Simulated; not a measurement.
# K4Fe2F10P, r2SCAN +U: a self-consistent calculation at fixed positions

Program: an electronic-structure code (development build), plane waves with its own PAW datasets. The cell is a crystal's, with a point defect. It was generated, and needn't be a real material.

## Input

Lengths are in Å, energies in eV and positions fractional. Keys for the starting density, mixing and convergence are left out.

```yaml
crystal:
  lattice:
    - [0.166827, 5.771393, -0.023766]
    - [6.799165, -2.69515, -0.053483]
    - [3.701852, 0.127417, -6.428566]
  atoms:
    - { symbol: K, position: [0.469382, 0.948324, 0.259672] }
    - { symbol: K, position: [0.533647, 0.050323, 0.747159] }
    - { symbol: K, position: [0.167517, 0.336415, 0.23504] }
    - { symbol: K, position: [0.817705, 0.659372, 0.775687] }
    - { symbol: Fe, position: [0.178357, 0.368825, 0.719229], spin: 4.0 }
    - { symbol: Fe, position: [0.814112, 0.61845, 0.288615], spin: 4.0 }
    - { symbol: F, position: [0.507893, 0.50302, 0.489727] }
    - { symbol: F, position: [0.999781, 0.509253, 0.502255] }
    - { symbol: F, position: [0.047799, 0.117019, 0.669473] }
    - { symbol: F, position: [0.940979, 0.885376, 0.332341] }
    - { symbol: F, position: [0.336101, 0.678314, 0.68715] }
    - { symbol: F, position: [0.664324, 0.329379, 0.307021] }
    - { symbol: F, position: [0.384237, 0.278947, 0.913414] }
    - { symbol: F, position: [0.092904, 0.715335, 0.090815] }
    - { symbol: F, position: [0.629743, 0.732093, 0.082242] }
    - { symbol: F, position: [0.905674, 0.278583, 0.919843] }
    - { symbol: P, position: [0.088768, 0.01472, 0.033863] }
kpoints:
  mp_grid: { grid: [4, 3, 3], shift: [0.5, 0.5, 0.5] }
magnetization:
  spin_polarized: true
scf:
  occupations: { method: gaussian, width: 0.0264 }
hamiltonian:
  pseudopotentials: { kind: paw }
  xc: r2scan
  hubbard:
    projectors: all-electron-ortho-atomic
    sites: [{ species: Fe, l: d, u_eff: 2.65 }]
total_charge: 1
basis:
  ecutwfc: 500
```

## Result

- Free energy: -24013.4122 eV per cell, -1412.5537 eV per atom (its zero depends on the PAW datasets)
- Energy extrapolated to zero smearing: -24013.4122 eV per cell
- Valence electrons: 142
- k-points at the start of the run: 18
- Spin: collinear
- Total spin moment of the cell: about 8.0 μB

Electrons near each atom are the smooth valence density's integral over a sphere (radii in Å: K 1.40, Fe 1.40, F 0.96, P 1.39). The spheres may overlap, only waves up to 11 Å⁻¹ are summed, and the values aren't ionic charges. The spin moments are the program's own, from other spheres that don't overlap.

| Atom | Electrons | Spin moment, μB |
|---|---|---|
| K 1 | 7.84 | -0.02 |
| K 2 | 7.81 | 0.00 |
| K 3 | 7.81 | 0.00 |
| K 4 | 7.81 | 0.00 |
| Fe 5 | 16.05 | 3.67 |
| Fe 6 | 16.32 | 3.68 |
| F 7 | 6.77 | 0.09 |
| F 8 | 6.78 | 0.10 |
| F 9 | 6.72 | 0.05 |
| F 10 | 6.73 | -0.02 |
| F 11 | 6.72 | 0.07 |
| F 12 | 6.74 | 0.08 |
| F 13 | 6.78 | -0.03 |
| F 14 | 6.77 | 0.03 |
| F 15 | 6.74 | 0.04 |
| F 16 | 6.76 | 0.06 |
| P 17 | 4.62 | -0.23 |

Long-wave Fourier components of the smooth valence density, as its integral over the cell times exp(-iG·r), in electrons:

| h k l | d, Å | Re | Im |
|---|---|---|---|
| 0 0 1 | 6.393 | -3.16 | -1.24 |
| 0 1 1 | 6.179 | 34.8 | -0.66 |
| 0 1 0 | 5.927 | -24.4 | -0.47 |
| 1 0 0 | 5.278 | 13.7 | 0.33 |
| 1 -1 0 | 5.095 | 11.9 | -1.20 |
| 1 0 1 | 4.633 | 22.8 | -1.55 |
| 1 -1 -1 | 4.471 | 26.3 | -0.27 |
| 0 1 2 | 3.705 | 9.18 | -1.23 |
| 1 0 -1 | 3.673 | -24.0 | -0.90 |
| 1 1 1 | 3.672 | -6.79 | -1.32 |
| 1 -1 1 | 3.628 | -26.1 | -0.29 |
| 0 1 -1 | 3.543 | -8.60 | -1.51 |
| 1 -2 -1 | 3.474 | -5.73 | -1.31 |
| 0 2 1 | 3.433 | -19.0 | -1.47 |

This state isn't known to be the ground state.
